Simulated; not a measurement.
# Fe4O6, r2SCAN: a self-consistent calculation at fixed positions

Program: an electronic-structure code (development build), plane waves with its own PAW datasets. The cell is a known structure type with other elements put in, at an estimated volume. It was generated, and needn't be a real material.

## Input

Lengths are in Å, energies in eV and positions fractional. Keys for the starting density, mixing and convergence are left out.

```yaml
crystal:
  lattice:
    - [2.389532, 4.138788, 0.0]
    - [-2.389532, 4.138788, 0.0]
    - [0.0, -2.759192, 4.381886]
  atoms:
    - { symbol: Fe, position: [0.3466, 0.3466, 0.0398], spin: 4.0 }
    - { symbol: Fe, position: [0.1534, 0.1534, 0.4602], spin: -4.0 }
    - { symbol: Fe, position: [0.6534, 0.6534, 0.9602], spin: 4.0 }
    - { symbol: Fe, position: [0.8466, 0.8466, 0.5398], spin: -4.0 }
    - { symbol: O, position: [0.563, 0.937, 0.75], spin: 0.0 }
    - { symbol: O, position: [0.25, 0.563, 0.75], spin: 0.0 }
    - { symbol: O, position: [0.937, 0.25, 0.75], spin: 0.0 }
    - { symbol: O, position: [0.437, 0.063, 0.25], spin: 0.0 }
    - { symbol: O, position: [0.75, 0.437, 0.25], spin: 0.0 }
    - { symbol: O, position: [0.063, 0.75, 0.25], spin: 0.0 }
kpoints:
  mp_grid: { grid: [5, 5, 4], shift: [0.0, 0.0, 0.5] }
magnetization:
  spin_polarized: true
scf:
  occupations: { method: methfessel_paxton, width: 0.0307 }
hamiltonian:
  pseudopotentials: { kind: paw }
  xc: r2scan
basis:
  ecutwfc: 500
```

## Result

- Free energy: -21354.6038 eV per cell, -2135.4604 eV per atom (its zero depends on the PAW datasets)
- Energy extrapolated to zero smearing: -21354.6038 eV per cell
- Valence electrons: 100
- k-points at the start of the run: 50
- Spin: collinear
- Total spin moment of the cell: about 0.0 μB

Electrons near each atom are the smooth valence density's integral over a sphere (radii in Å: Fe 1.40, O 0.95). The spheres may overlap, only waves up to 11 Å⁻¹ are summed, and the values aren't ionic charges. The spin moments are the program's own, from other spheres that don't overlap.

| Atom | Electrons | Spin moment, μB |
|---|---|---|
| Fe 1 | 16.76 | 3.52 |
| Fe 2 | 16.76 | -3.52 |
| Fe 3 | 16.76 | 3.52 |
| Fe 4 | 16.76 | -3.52 |
| O 5 | 5.88 | 0.00 |
| O 6 | 5.88 | 0.00 |
| O 7 | 5.88 | 0.00 |
| O 8 | 5.88 | 0.00 |
| O 9 | 5.88 | 0.00 |
| O 10 | 5.88 | 0.00 |

Long-wave Fourier components of the smooth valence density, as its integral over the cell times exp(-iG·r), in electrons:

| h k l | d, Å | Re | Im |
|---|---|---|---|
| 0 1 -1 | 3.502 | -19.1 | 0.00 |
| 1 0 -1 | 3.502 | -19.1 | 0.00 |
| 1 1 0 | 3.502 | -19.1 | 0.00 |
| 0 1 1 | 2.574 | -29.0 | 0.00 |
| 1 0 1 | 2.574 | -29.0 | 0.00 |
| 1 1 -2 | 2.574 | -29.0 | 0.00 |
| 1 2 -1 | 2.389 | 27.8 | 0.00 |
| 1 -1 0 | 2.389 | 27.8 | 0.00 |
| 2 1 -1 | 2.389 | 27.8 | 0.00 |
| 0 0 2 | 2.191 | 11.4 | 0.00 |
| 1 2 0 | 2.098 | -16.7 | 0.00 |
| 1 2 -2 | 2.098 | 16.7 | 0.00 |
| 1 -1 1 | 2.098 | -16.7 | 0.00 |
| 1 -1 -1 | 2.098 | 16.7 | 0.00 |

This state isn't known to be the ground state.
